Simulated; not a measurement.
# As2Ag2Mg2, PBE: a self-consistent calculation at fixed positions

Program: an electronic-structure code (development build), plane waves with its own PAW datasets. The cell is a known structure type with other elements put in, at an estimated volume. It was generated, and needn't be a real material. It carries a charge of +1 e.

## Input

Lengths are in Å, energies in eV and positions fractional. Keys for the starting density, mixing and convergence are left out.

```yaml
crystal:
  lattice:
    - [4.163172, 0.0, 0.0]
    - [-2.081586, 3.605417, 0.0]
    - [0.0, 0.0, 8.028524]
  atoms:
    - { symbol: As, position: [0.3333, 0.6667, 0.25], spin: 0.1667 }
    - { symbol: As, position: [0.6666, 0.3333, 0.75], spin: 0.1667 }
    - { symbol: Ag, position: [0.3333, 0.6667, 0.75], spin: 0.1667 }
    - { symbol: Ag, position: [0.6666, 0.3333, 0.25], spin: 0.1667 }
    - { symbol: Mg, position: [0.0, 0.0, 0.0], spin: 0.1667 }
    - { symbol: Mg, position: [0.0, 0.0, 0.5], spin: 0.1667 }
kpoints:
  mp_grid: { grid: [5, 5, 3], shift: [0.0, 0.0, 0.0] }
magnetization:
  spin_polarized: true
scf:
  occupations: { method: fermi_dirac, width: 0.0541 }
hamiltonian:
  pseudopotentials: { kind: paw }
  xc: pbe
basis:
  ecutwfc: 420
total_charge: 1.0
```

## Result

- Free energy: -28752.1196 eV per cell, -4792.0199 eV per atom (its zero depends on the PAW datasets)
- Energy extrapolated to zero smearing: -28752.1112 eV per cell
- Valence electrons: 87
- k-points at the start of the run: 18
- Spin: collinear, with every site's spin moment under 0.01 μB

Electrons near each atom are the smooth valence density's integral over a sphere (radii in Å: As 1.40, Ag 1.40, Mg 1.40). The spheres may overlap, only waves up to 11 Å⁻¹ are summed, and the values aren't ionic charges.

| Atom | Electrons |
|---|---|
| As 1 | 14.22 |
| As 2 | 14.22 |
| Ag 3 | 18.31 |
| Ag 4 | 18.31 |
| Mg 5 | 8.60 |
| Mg 6 | 8.60 |

Long-wave Fourier components of the smooth valence density, as the integral over the cell of the density times exp(-iG·r), in electrons:

| h k l | d, Å | Re | Im |
|---|---|---|---|
| 0 0 2 | 4.014 | -37.6 | 0.00 |
| 0 1 0 | 3.605 | -10.3 | 0.00 |
| 1 0 0 | 3.605 | -10.3 | -0.01 |
| 1 -1 0 | 3.605 | -10.3 | -0.01 |
| 0 1 1 | 3.289 | -4.75 | 0.00 |
| 0 1 -1 | 3.289 | 4.75 | 0.00 |
| 1 0 1 | 3.289 | 4.75 | 0.00 |
| 1 0 -1 | 3.289 | -4.75 | 0.00 |
| 1 -1 1 | 3.289 | -4.75 | 0.00 |
| 1 -1 -1 | 3.289 | 4.75 | 0.00 |
| 0 1 2 | 2.682 | 34.1 | 0.00 |
| 0 1 -2 | 2.682 | 34.1 | 0.00 |
| 1 0 2 | 2.682 | 34.1 | 0.01 |
| 1 0 -2 | 2.682 | 34.1 | 0.01 |

This state isn't known to be the ground state.
